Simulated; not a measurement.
# Ag8Ge8Ca4, a composed functional: a self-consistent calculation at fixed positions

Program: an electronic-structure code (development build), plane waves with its own PAW datasets. The cell is a crystal's, with a point defect. It was generated, and needn't be a real material.

## Input

Lengths are in Å, energies in eV and positions fractional. Keys for the starting density, mixing and convergence are left out.

```yaml
crystal:
  lattice:
    - [-1.968931, 2.112716, 5.376358]
    - [8.637958, 0.102212, 0.261473]
    - [0.102212, 8.712976, -0.063345]
  atoms:
    - { symbol: Ag, position: [0.511949, 0.143858, 0.629019] }
    - { symbol: Ag, position: [0.459994, 0.647915, 0.620433] }
    - { symbol: Ag, position: [0.516678, 0.104713, 0.121363] }
    - { symbol: Ag, position: [0.502549, 0.616432, 0.120118] }
    - { symbol: Ag, position: [0.543567, 0.403415, 0.859294] }
    - { symbol: Ag, position: [0.543425, 0.870274, 0.867466] }
    - { symbol: Ag, position: [0.465838, 0.36657, 0.381826] }
    - { symbol: Ge, position: [0.529903, 0.885155, 0.393692] }
    - { symbol: Ge, position: [0.784074, 0.165858, 0.269975] }
    - { symbol: Ge, position: [0.767061, 0.678665, 0.296416] }
    - { symbol: Ge, position: [0.790111, 0.203618, 0.793178] }
    - { symbol: Ag, position: [0.802308, 0.690851, 0.820813] }
    - { symbol: Ge, position: [0.21398, 0.344644, 0.185924] }
    - { symbol: Ge, position: [0.229313, 0.795226, 0.201118] }
    - { symbol: Ge, position: [0.204835, 0.310306, 0.672222] }
    - { symbol: Ge, position: [0.258278, 0.814366, 0.647088] }
    - { symbol: Ca, position: [0.972325, 0.990452, 0.019036] }
    - { symbol: Ca, position: [0.016097, 0.498032, 0.003096] }
    - { symbol: Ca, position: [0.998452, 0.999428, 0.494207] }
    - { symbol: Ca, position: [0.002407, 0.533682, 0.468753] }
kpoints:
  mp_grid: { grid: [4, 3, 3], shift: [0.0, 0.0, 0.0] }
magnetization:
  spin_polarized: false
scf:
  occupations: { method: fermi_dirac }
  lower_state_search: "off"
hamiltonian:
  pseudopotentials: { kind: paw }
  xc: { exchange: slater, correlation: pbe }
basis:
  ecutwfc: 420
```

## Result

- Free energy: -99689.6372 eV per cell, -4984.4819 eV per atom (its zero depends on the PAW datasets)
- Energy extrapolated to zero smearing: -99689.5246 eV per cell
- Valence electrons: 304
- k-points at the start of the run: 19
- Spin: not polarised

Electrons near each atom are the smooth valence density's integral over a sphere (radii in Å: Ag 1.40, Ge 1.40, Ca 1.40). The spheres may overlap, only waves up to 11 Å⁻¹ are summed, and the values aren't ionic charges.

| Atom | Electrons |
|---|---|
| Ag 1 | 18.09 |
| Ag 2 | 18.35 |
| Ag 3 | 18.15 |
| Ag 4 | 18.32 |
| Ag 5 | 18.13 |
| Ag 6 | 18.09 |
| Ag 7 | 18.14 |
| Ge 8 | 13.19 |
| Ge 9 | 13.13 |
| Ge 10 | 13.05 |
| Ge 11 | 13.09 |
| Ag 12 | 18.33 |
| Ge 13 | 13.03 |
| Ge 14 | 12.98 |
| Ge 15 | 13.07 |
| Ge 16 | 13.54 |
| Ca 17 | 8.40 |
| Ca 18 | 8.41 |
| Ca 19 | 8.39 |
| Ca 20 | 8.45 |

Long-wave Fourier components of the smooth valence density, as its integral over the cell times exp(-iG·r), in electrons:

| h k l | d, Å | Re | Im |
|---|---|---|---|
| 0 1 0 | 8.191 | -8.29 | 7.96 |
| 0 0 1 | 8.133 | 1.44 | 4.76 |
| 0 1 1 | 6.204 | -6.61 | 3.48 |
| 1 0 1 | 5.537 | -6.65 | 13.8 |
| 1 0 0 | 5.450 | -74.6 | 11.0 |
| 0 1 -1 | 5.418 | 0.21 | 3.48 |
| 1 -1 0 | 5.398 | 1.30 | 12.2 |
| 1 -1 1 | 5.177 | 6.09 | 1.02 |
| 1 1 1 | 4.162 | 6.51 | -5.69 |
| 0 2 0 | 4.096 | -33.6 | -7.81 |
| 0 0 2 | 4.066 | -37.3 | -11.4 |
| 1 -1 -1 | 4.030 | -1.43 | 3.49 |
| 1 0 2 | 4.023 | -54.3 | -4.56 |
| 1 1 0 | 3.990 | -1.58 | 9.50 |

This state isn't known to be the ground state.
